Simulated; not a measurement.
# Sn2F5, r2SCAN: a self-consistent calculation at fixed positions

Program: an electronic-structure code (development build), plane waves with its own PAW datasets. The cell is a crystal's, with a point defect. It was generated, and needn't be a real material.

## Input

Lengths are in Å, energies in eV and positions fractional. Keys for the starting density, mixing and convergence are left out.

```yaml
crystal:
  lattice:
    - [2.37871, 3.582469, 0.004584]
    - [2.370636, -3.577111, -0.003264]
    - [-0.001937, -0.007637, -6.970875]
  atoms:
    - { symbol: Sn, position: [0.208708, 0.792029, 0.729853] }
    - { symbol: Sn, position: [0.784909, 0.231623, 0.241368] }
    - { symbol: F, position: [0.604594, 0.690224, 0.743887] }
    - { symbol: F, position: [0.051963, 0.45186, 0.927748] }
    - { symbol: F, position: [0.983185, 0.448278, 0.588158] }
    - { symbol: F, position: [0.458483, 0.004726, 0.060163] }
    - { symbol: F, position: [0.416892, 0.018379, 0.421335] }
kpoints:
  mp_grid: { grid: [5, 5, 3], shift: [0.5, 0.0, 0.0] }
magnetization:
  spin_polarized: false
scf:
  occupations: { method: gaussian, width: 0.0229 }
  lower_state_search: "off"
hamiltonian:
  pseudopotentials: { kind: paw }
  xc: r2scan
basis:
  ecutwfc: 500
```

## Result

- Free energy: -16125.2192 eV per cell, -2303.6027 eV per atom (its zero depends on the PAW datasets)
- Energy extrapolated to zero smearing: -16125.2186 eV per cell
- Valence electrons: 63
- k-points at the start of the run: 38
- Spin: not polarised

Electrons near each atom are the smooth valence density's integral over a sphere (radii in Å: Sn 1.40, F 0.96). The spheres may overlap, only waves up to 11 Å⁻¹ are summed, and the values aren't ionic charges.

| Atom | Electrons |
|---|---|
| Sn 1 | 13.07 |
| Sn 2 | 12.49 |
| F 3 | 6.77 |
| F 4 | 6.78 |
| F 5 | 6.90 |
| F 6 | 6.80 |
| F 7 | 6.77 |

Long-wave Fourier components of the smooth valence density, as its integral over the cell times exp(-iG·r), in electrons:

| h k l | d, Å | Re | Im |
|---|---|---|---|
| 0 0 1 | 6.971 | -0.44 | 7.53 |
| 1 0 0 | 3.962 | 0.56 | -2.23 |
| 0 1 0 | 3.954 | 1.90 | 0.55 |
| 1 -1 0 | 3.580 | -32.6 | 1.11 |
| 0 0 2 | 3.485 | -9.73 | -3.35 |
| 1 0 -1 | 3.447 | -12.9 | -5.16 |
| 1 0 1 | 3.442 | 11.3 | 5.86 |
| 0 1 1 | 3.440 | -21.6 | -12.3 |
| 0 1 -1 | 3.438 | 21.3 | 9.75 |
| 1 -1 -1 | 3.187 | -0.02 | -1.01 |
| 1 -1 1 | 3.182 | -0.30 | 9.01 |
| 1 0 -2 | 2.619 | -2.48 | -5.02 |
| 0 1 2 | 2.615 | 1.95 | -5.55 |
| 1 0 2 | 2.615 | 1.92 | -7.69 |

This state isn't known to be the ground state.
